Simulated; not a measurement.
# Hg2W2O8, PBE: a self-consistent calculation at fixed positions

Program: an electronic-structure code (development build), plane waves with its own PAW datasets. The cell is a known structure type with other elements put in, then strained and with its atoms displaced. It was generated, and needn't be a real material.

## Input

Lengths are in Å, energies in eV and positions fractional. Keys for the starting density, mixing and convergence are left out.

```yaml
crystal:
  lattice:
    - [5.107704, 0.053445, -0.031106]
    - [0.062223, 5.877558, -0.01217]
    - [-0.166105, -0.011943, 5.090821]
  atoms:
    - { symbol: Hg, position: [0.504086, 0.698093, 0.249778] }
    - { symbol: Hg, position: [0.501522, 0.304316, 0.74806] }
    - { symbol: W, position: [0.005293, 0.177349, 0.245613] }
    - { symbol: W, position: [0.998929, 0.82299, 0.745147] }
    - { symbol: O, position: [0.207358, 0.093764, 0.951268] }
    - { symbol: O, position: [0.797819, 0.090778, 0.54419] }
    - { symbol: O, position: [0.80095, 0.905142, 0.05215] }
    - { symbol: O, position: [0.207061, 0.910505, 0.452936] }
    - { symbol: O, position: [0.241999, 0.3759, 0.377834] }
    - { symbol: O, position: [0.751415, 0.377475, 0.114943] }
    - { symbol: O, position: [0.770138, 0.637584, 0.618469] }
    - { symbol: O, position: [0.245709, 0.627826, 0.88054] }
kpoints:
  mp_grid: { grid: [4, 3, 4], shift: [0.0, 0.0, 0.0] }
magnetization:
  spin_polarized: false
scf:
  occupations: { method: tetrahedron }
  lower_state_search: "off"
hamiltonian:
  pseudopotentials: { kind: paw }
  xc: pbe
basis:
  ecutwfc: 420
```

## Result

- Free energy: -52934.1253 eV per cell, -4411.1771 eV per atom (its zero depends on the PAW datasets)
- Valence electrons: 116
- k-points at the start of the run: 26
- Spin: not polarised

Electrons near each atom are the smooth valence density's integral over a sphere (radii in Å: Hg 1.40, W 1.40, O 0.95). The spheres may overlap, only waves up to 11 Å⁻¹ are summed, and the values aren't ionic charges.

| Atom | Electrons |
|---|---|
| Hg 1 | 18.50 |
| Hg 2 | 18.49 |
| W 3 | 13.39 |
| W 4 | 13.71 |
| O 5 | 5.75 |
| O 6 | 5.75 |
| O 7 | 5.74 |
| O 8 | 5.76 |
| O 9 | 5.72 |
| O 10 | 5.71 |
| O 11 | 5.82 |
| O 12 | 5.74 |

Long-wave Fourier components of the smooth valence density, as its integral over the cell times exp(-iG·r), in electrons:

| h k l | d, Å | Re | Im |
|---|---|---|---|
| 0 1 0 | 5.877 | 1.86 | 0.52 |
| 1 0 0 | 5.103 | -4.60 | 0.13 |
| 0 0 1 | 5.090 | -0.14 | -0.19 |
| 1 1 0 | 3.894 | 20.7 | 0.19 |
| 0 1 -1 | 3.855 | -5.70 | -0.39 |
| 0 1 1 | 3.840 | 4.74 | -0.53 |
| 1 -1 0 | 3.814 | 22.3 | -0.56 |
| 1 0 -1 | 3.675 | -0.36 | -0.29 |
| 1 0 1 | 3.536 | -0.26 | 0.18 |
| 1 1 -1 | 3.142 | 38.2 | -1.50 |
| 1 -1 -1 | 3.091 | -37.0 | 0.82 |
| 1 1 1 | 3.046 | -35.8 | -0.28 |
| 1 -1 1 | 3.014 | 35.8 | -0.55 |
| 0 2 0 | 2.938 | -21.4 | 0.37 |

This state isn't known to be the ground state.
